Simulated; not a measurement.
# Hg2Bi4S7, r2SCAN: a self-consistent calculation at fixed positions

Program: an electronic-structure code (development build), plane waves with its own PAW datasets. The cell is a crystal's, with a point defect. It was generated, and needn't be a real material.

## Input

Lengths are in Å, energies in eV and positions fractional. Keys for the starting density, mixing and convergence are left out.

```yaml
crystal:
  lattice:
    - [0.15081, 4.054166, 0.244558]
    - [6.792337, -1.763909, -0.072332]
    - [-0.456343, 1.267847, -12.159398]
  atoms:
    - { symbol: Hg, position: [0.000893, 0.006552, 0.997429] }
    - { symbol: Hg, position: [0.995786, 0.501436, 0.501577] }
    - { symbol: Bi, position: [0.230793, 0.083433, 0.632503] }
    - { symbol: Bi, position: [0.774546, 0.915999, 0.368456] }
    - { symbol: Bi, position: [0.36144, 0.558875, 0.864849] }
    - { symbol: Bi, position: [0.649158, 0.438234, 0.137114] }
    - { symbol: S, position: [0.694537, 0.305338, 0.936224] }
    - { symbol: S, position: [0.306929, 0.69507, 0.062988] }
    - { symbol: S, position: [0.997315, 0.82946, 0.833194] }
    - { symbol: S, position: [0.990047, 0.169489, 0.171222] }
    - { symbol: S, position: [0.628396, 0.824485, 0.570289] }
    - { symbol: S, position: [0.839985, 0.359058, 0.675734] }
    - { symbol: S, position: [0.15622, 0.645267, 0.321263] }
kpoints:
  mp_grid: { grid: [5, 3, 2], shift: [0.5, 0.0, 0.5] }
magnetization:
  spin_polarized: false
scf:
  occupations: { method: fermi_dirac }
  lower_state_search: "off"
hamiltonian:
  pseudopotentials: { kind: paw }
  xc: r2scan
total_charge: -1
basis:
  ecutwfc: 500
```

## Result

- Free energy: -83633.7144 eV per cell, -6433.3626 eV per atom (its zero depends on the PAW datasets)
- Energy extrapolated to zero smearing: -83633.6469 eV per cell
- Valence electrons: 143
- k-points at the start of the run: 15
- Spin: not polarised

Electrons near each atom are the smooth valence density's integral over a sphere (radii in Å: Hg 1.40, Bi 1.40, S 1.32). The spheres may overlap, only waves up to 11 Å⁻¹ are summed, and the values aren't ionic charges.

| Atom | Electrons |
|---|---|
| Hg 1 | 18.74 |
| Hg 2 | 18.61 |
| Bi 3 | 12.71 |
| Bi 4 | 12.71 |
| Bi 5 | 12.73 |
| Bi 6 | 12.73 |
| S 7 | 5.37 |
| S 8 | 5.36 |
| S 9 | 5.42 |
| S 10 | 5.41 |
| S 11 | 5.34 |
| S 12 | 5.34 |
| S 13 | 5.29 |

Long-wave Fourier components of the smooth valence density, as its integral over the cell times exp(-iG·r), in electrons:

| h k l | d, Å | Re | Im |
|---|---|---|---|
| 0 0 1 | 12.211 | 5.32 | 2.82 |
| 0 1 0 | 6.847 | -4.20 | 3.92 |
| 0 0 2 | 6.106 | 28.4 | -3.52 |
| 0 1 -1 | 6.087 | 1.99 | -5.84 |
| 0 1 1 | 5.863 | 8.73 | -3.75 |
| 0 1 -2 | 4.660 | 23.5 | 2.75 |
| 0 1 2 | 4.461 | -20.1 | 1.51 |
| 0 0 3 | 4.070 | 0.79 | 5.64 |
| 1 0 0 | 3.967 | 26.9 | 3.72 |
| 1 0 1 | 3.809 | 8.63 | -3.92 |
| 1 -1 0 | 3.803 | 9.26 | 2.90 |
| 1 0 -1 | 3.738 | -24.2 | -1.15 |
| 1 -1 1 | 3.689 | 26.7 | -0.65 |
| 1 -1 -1 | 3.576 | 19.0 | -2.88 |

This state isn't known to be the ground state.
